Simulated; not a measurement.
# Cu6Sn2, PBE: a self-consistent calculation at fixed positions

Program: an electronic-structure code (development build), plane waves with its own PAW datasets. The cell is a known structure type with other elements put in, then strained and with its atoms displaced. It was generated, and needn't be a real material.

## Input

Lengths are in Å, energies in eV and positions fractional. Keys for the starting density, mixing and convergence are left out.

```yaml
crystal:
  lattice:
    - [5.595014, -0.082191, 0.00105]
    - [-0.065833, 4.427664, 0.010536]
    - [0.000912, 0.011427, 4.757595]
  atoms:
    - { symbol: Cu, position: [0.002981, 0.351484, 0.670442] }
    - { symbol: Cu, position: [0.58232, 0.232126, 0.683875] }
    - { symbol: Cu, position: [0.545754, 0.74358, 0.325365] }
    - { symbol: Cu, position: [0.997857, 0.762227, 0.338648] }
    - { symbol: Cu, position: [0.263583, 0.657077, 0.789281] }
    - { symbol: Cu, position: [0.782548, 0.248601, 0.210083] }
    - { symbol: Sn, position: [0.25644, 0.274951, 0.189089] }
    - { symbol: Sn, position: [0.752892, 0.779987, 0.79621] }
kpoints:
  mp_grid: { grid: [3, 4, 4], shift: [0.0, 0.0, 0.0] }
magnetization:
  spin_polarized: false
scf:
  occupations: { method: fermi_dirac }
  lower_state_search: "off"
hamiltonian:
  pseudopotentials: { kind: paw }
  xc: pbe
basis:
  ecutwfc: 420
```

## Result

- Free energy: -51797.3085 eV per cell, -6474.6636 eV per atom (its zero depends on the PAW datasets)
- Energy extrapolated to zero smearing: -51797.2703 eV per cell
- Valence electrons: 142
- k-points at the start of the run: 26
- Spin: not polarised

Electrons near each atom are the smooth valence density's integral over a sphere (radii in Å: Cu 1.40, Sn 1.40). The spheres may overlap, only waves up to 11 Å⁻¹ are summed, and the values aren't ionic charges.

| Atom | Electrons |
|---|---|
| Cu 1 | 19.11 |
| Cu 2 | 18.81 |
| Cu 3 | 18.65 |
| Cu 4 | 18.76 |
| Cu 5 | 18.89 |
| Cu 6 | 18.69 |
| Sn 7 | 12.35 |
| Sn 8 | 12.58 |

Long-wave Fourier components of the smooth valence density, as its integral over the cell times exp(-iG·r), in electrons:

| h k l | d, Å | Re | Im |
|---|---|---|---|
| 1 0 0 | 5.593 | 4.80 | 13.2 |
| 0 0 1 | 4.758 | -16.1 | 1.26 |
| 0 1 0 | 4.426 | -16.1 | 0.50 |
| 1 0 1 | 3.625 | 6.53 | -8.47 |
| 1 0 -1 | 3.623 | -12.7 | -3.48 |
| 1 -1 0 | 3.522 | -20.9 | 14.9 |
| 1 1 0 | 3.422 | 4.72 | 10.4 |
| 0 1 1 | 3.248 | 8.78 | -16.6 |
| 0 1 -1 | 3.233 | -6.31 | 7.75 |
| 1 -1 -1 | 2.835 | 9.25 | 21.3 |
| 1 -1 1 | 2.826 | -2.27 | -13.2 |
| 2 0 0 | 2.797 | 5.04 | -11.1 |
| 1 1 1 | 2.783 | -7.11 | -0.89 |
| 1 1 -1 | 2.773 | 16.1 | 2.70 |

This state isn't known to be the ground state.
